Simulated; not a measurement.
# PbB2O6Mg, r2SCAN: a self-consistent calculation at fixed positions

Program: an electronic-structure code (development build), plane waves with its own PAW datasets. The cell is a known structure type with other elements put in, then strained and with its atoms displaced. It was generated, and needn't be a real material.

## Input

Lengths are in Å, energies in eV and positions fractional. Keys for the starting density, mixing and convergence are left out.

```yaml
crystal:
  lattice:
    - [2.301926, 4.092409, -0.001748]
    - [-2.40029, 4.149199, 0.033394]
    - [-2.404657, 1.421311, 5.143918]
  atoms:
    - { symbol: Pb, position: [0.52512, 0.991586, 0.486533] }
    - { symbol: B, position: [0.29326, 0.428021, 0.821431] }
    - { symbol: B, position: [0.75578, 0.502652, 0.210717] }
    - { symbol: O, position: [0.543533, 0.241114, 0.720886] }
    - { symbol: O, position: [0.271095, 0.786796, 0.716441] }
    - { symbol: O, position: [0.014578, 0.496184, 0.738488] }
    - { symbol: O, position: [0.493944, 0.748503, 0.299077] }
    - { symbol: O, position: [0.750482, 0.192718, 0.25699] }
    - { symbol: O, position: [0.028706, 0.472006, 0.304971] }
    - { symbol: Mg, position: [0.026126, 0.99894, 0.006026] }
kpoints:
  mp_grid: { grid: [5, 5, 4], shift: [0.0, 0.0, 0.0] }
magnetization:
  spin_polarized: false
scf:
  occupations: { method: tetrahedron }
  lower_state_search: "off"
hamiltonian:
  pseudopotentials: { kind: paw }
  xc: r2scan
total_charge: -1
basis:
  ecutwfc: 500
```

## Result

- Free energy: -17561.6453 eV per cell, -1756.1645 eV per atom (its zero depends on the PAW datasets)
- Valence electrons: 67
- k-points at the start of the run: 51
- Spin: not polarised

Electrons near each atom are the smooth valence density's integral over a sphere (radii in Å: Pb 1.40, B 1.15, O 0.95, Mg 1.40). The spheres may overlap, only waves up to 11 Å⁻¹ are summed, and the values aren't ionic charges.

| Atom | Electrons |
|---|---|
| Pb 1 | 12.77 |
| B 2 | 5.75 |
| B 3 | 5.20 |
| O 4 | 5.95 |
| O 5 | 5.88 |
| O 6 | 6.11 |
| O 7 | 5.96 |
| O 8 | 6.01 |
| O 9 | 6.03 |
| Mg 10 | 9.12 |

Long-wave Fourier components of the smooth valence density, as its integral over the cell times exp(-iG·r), in electrons:

| h k l | d, Å | Re | Im |
|---|---|---|---|
| 0 0 1 | 5.120 | -7.24 | -0.87 |
| 0 1 1 | 4.001 | -0.53 | -3.43 |
| 1 1 0 | 3.972 | -1.21 | -0.06 |
| 1 0 0 | 3.900 | -2.40 | 0.04 |
| 1 1 1 | 3.642 | 7.41 | -0.18 |
| 0 1 0 | 3.610 | 6.68 | -0.92 |
| 1 0 -1 | 3.590 | 5.60 | -1.59 |
| 0 1 2 | 2.834 | 19.1 | -0.03 |
| 1 1 -1 | 2.799 | 21.5 | -1.45 |
| 1 0 1 | 2.772 | 22.5 | -1.74 |
| 0 0 2 | 2.560 | -10.7 | 2.46 |
| 1 1 2 | 2.472 | 1.37 | -5.82 |
| 1 0 -2 | 2.457 | 1.20 | -0.18 |
| 0 1 -1 | 2.445 | 1.28 | -0.15 |

This state isn't known to be the ground state.
